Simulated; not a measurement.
# Ge2LuErBe2, PBE: a self-consistent calculation at fixed positions

Program: an electronic-structure code (development build), plane waves with its own PAW datasets. The cell is a crystal's, with a point defect. It was generated, and needn't be a real material.

## Input

Lengths are in Å, energies in eV and positions fractional. Keys for the starting density, mixing and convergence are left out.

```yaml
crystal:
  lattice:
    - [-0.025319, 3.852447, 0.041678]
    - [3.830959, -0.025319, 0.051407]
    - [1.805487, 1.834652, -7.335934]
  atoms:
    - { symbol: Ge, position: [0.063431, 0.061295, 0.7282] }
    - { symbol: Ge, position: [0.86564, 0.898143, 0.23386] }
    - { symbol: Lu, position: [0.276466, 0.372104, 0.364349] }
    - { symbol: Er, position: [0.740757, 0.667969, 0.625127] }
    - { symbol: Be, position: [0.502037, 0.072847, 0.012781] }
    - { symbol: Be, position: [0.029397, 0.548805, 0.973385] }
kpoints:
  mp_grid: { grid: [5, 5, 3], shift: [0.0, 0.5, 0.0] }
magnetization:
  spin_polarized: false
scf:
  occupations: { method: cold, width: 0.0259 }
  lower_state_search: "off"
hamiltonian:
  pseudopotentials: { kind: paw }
  xc: pbe
basis:
  ecutwfc: 420
```

## Result

- Free energy: -35593.2478 eV per cell, -5932.2080 eV per atom (its zero depends on the PAW datasets)
- Energy extrapolated to zero smearing: -35593.2495 eV per cell
- Valence electrons: 79
- k-points at the start of the run: 38
- Spin: not polarised

Electrons near each atom are the smooth valence density's integral over a sphere (radii in Å: Ge 1.40, Lu 1.40, Er 1.40, Be 1.31). The spheres may overlap, only waves up to 11 Å⁻¹ are summed, and the values aren't ionic charges.

| Atom | Electrons |
|---|---|
| Ge 1 | 13.30 |
| Ge 2 | 13.13 |
| Lu 3 | 23.00 |
| Er 4 | 20.36 |
| Be 5 | 1.52 |
| Be 6 | 1.53 |

Long-wave Fourier components of the smooth valence density, as its integral over the cell times exp(-iG·r), in electrons:

| h k l | d, Å | Re | Im |
|---|---|---|---|
| 0 0 1 | 7.379 | -26.8 | -3.01 |
| 1 0 0 | 3.747 | 13.2 | 1.31 |
| 0 1 0 | 3.731 | -2.74 | 2.83 |
| 1 0 1 | 3.707 | -11.6 | 6.76 |
| 0 0 2 | 3.690 | -21.9 | -2.44 |
| 0 1 1 | 3.683 | 3.76 | 5.42 |
| 1 0 -1 | 3.065 | 14.0 | -2.19 |
| 0 1 -1 | 3.062 | 21.6 | -4.79 |
| 1 0 2 | 3.001 | 17.2 | -6.82 |
| 0 1 2 | 2.983 | 10.2 | -9.55 |
| 1 -1 0 | 2.734 | 43.0 | 4.65 |
| 1 1 1 | 2.697 | 43.0 | 3.59 |
| 1 -1 1 | 2.567 | -4.98 | -2.95 |
| 1 1 0 | 2.562 | -13.6 | 8.27 |

This state isn't known to be the ground state.
